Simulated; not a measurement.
# Tm2Si2, PBE: a self-consistent calculation at fixed positions

Program: an electronic-structure code (development build), plane waves with its own PAW datasets. The cell is a crystal's, with a point defect. It was generated, and needn't be a real material.

## Input

Lengths are in Å, energies in eV and positions fractional. Keys for the starting density, mixing and convergence are left out.

```yaml
crystal:
  lattice:
    - [-0.029617, -0.044175, 4.068064]
    - [4.146827, -2.867283, 2.034415]
    - [4.160713, 2.844101, -2.097262]
  atoms:
    - { symbol: Tm, position: [0.509866, 0.691111, 0.705677] }
    - { symbol: Tm, position: [0.538762, 0.292108, 0.309347] }
    - { symbol: Si, position: [0.816823, 0.699995, 0.307735] }
    - { symbol: Si, position: [0.185276, 0.309529, 0.699498] }
kpoints:
  mp_grid: { grid: [6, 4, 4], shift: [0.0, 0.0, 0.0] }
magnetization:
  spin_polarized: false
scf:
  occupations: { method: fermi_dirac }
  lower_state_search: "off"
hamiltonian:
  pseudopotentials: { kind: paw }
  xc: pbe
basis:
  ecutwfc: 420
```

## Result

- Free energy: -27095.0660 eV per cell, -6773.7665 eV per atom (its zero depends on the PAW datasets)
- Energy extrapolated to zero smearing: -27094.7065 eV per cell
- Valence electrons: 54
- k-points at the start of the run: 52
- Spin: not polarised

Electrons near each atom are the smooth valence density's integral over a sphere (radii in Å: Tm 1.40, Si 1.40). The spheres may overlap, only waves up to 11 Å⁻¹ are summed, and the values aren't ionic charges.

| Atom | Electrons |
|---|---|
| Tm 1 | 20.98 |
| Tm 2 | 20.97 |
| Si 3 | 3.51 |
| Si 4 | 3.56 |

Long-wave Fourier components of the smooth valence density, as its integral over the cell times exp(-iG·r), in electrons:

| h k l | d, Å | Re | Im |
|---|---|---|---|
| 0 1 0 | 4.694 | -13.7 | -0.58 |
| 0 0 1 | 4.668 | -13.9 | 0.62 |
| 0 1 1 | 4.153 | -25.0 | -0.40 |
| 1 0 -1 | 3.674 | 4.55 | -0.95 |
| 1 1 0 | 3.631 | 10.3 | -1.27 |
| 1 1 -1 | 3.339 | -32.5 | 1.76 |
| 1 0 0 | 3.270 | -31.4 | 5.01 |
| 0 1 -1 | 2.833 | 28.9 | 3.07 |
| 1 0 -2 | 2.614 | 25.0 | -1.40 |
| 1 2 0 | 2.591 | 22.0 | -1.03 |
| 1 -1 -1 | 2.589 | 24.8 | -3.82 |
| 1 1 1 | 2.550 | 21.5 | -3.12 |
| 0 2 1 | 2.494 | 22.6 | 1.36 |
| 0 1 2 | 2.482 | 22.7 | -0.93 |

This state isn't known to be the ground state.
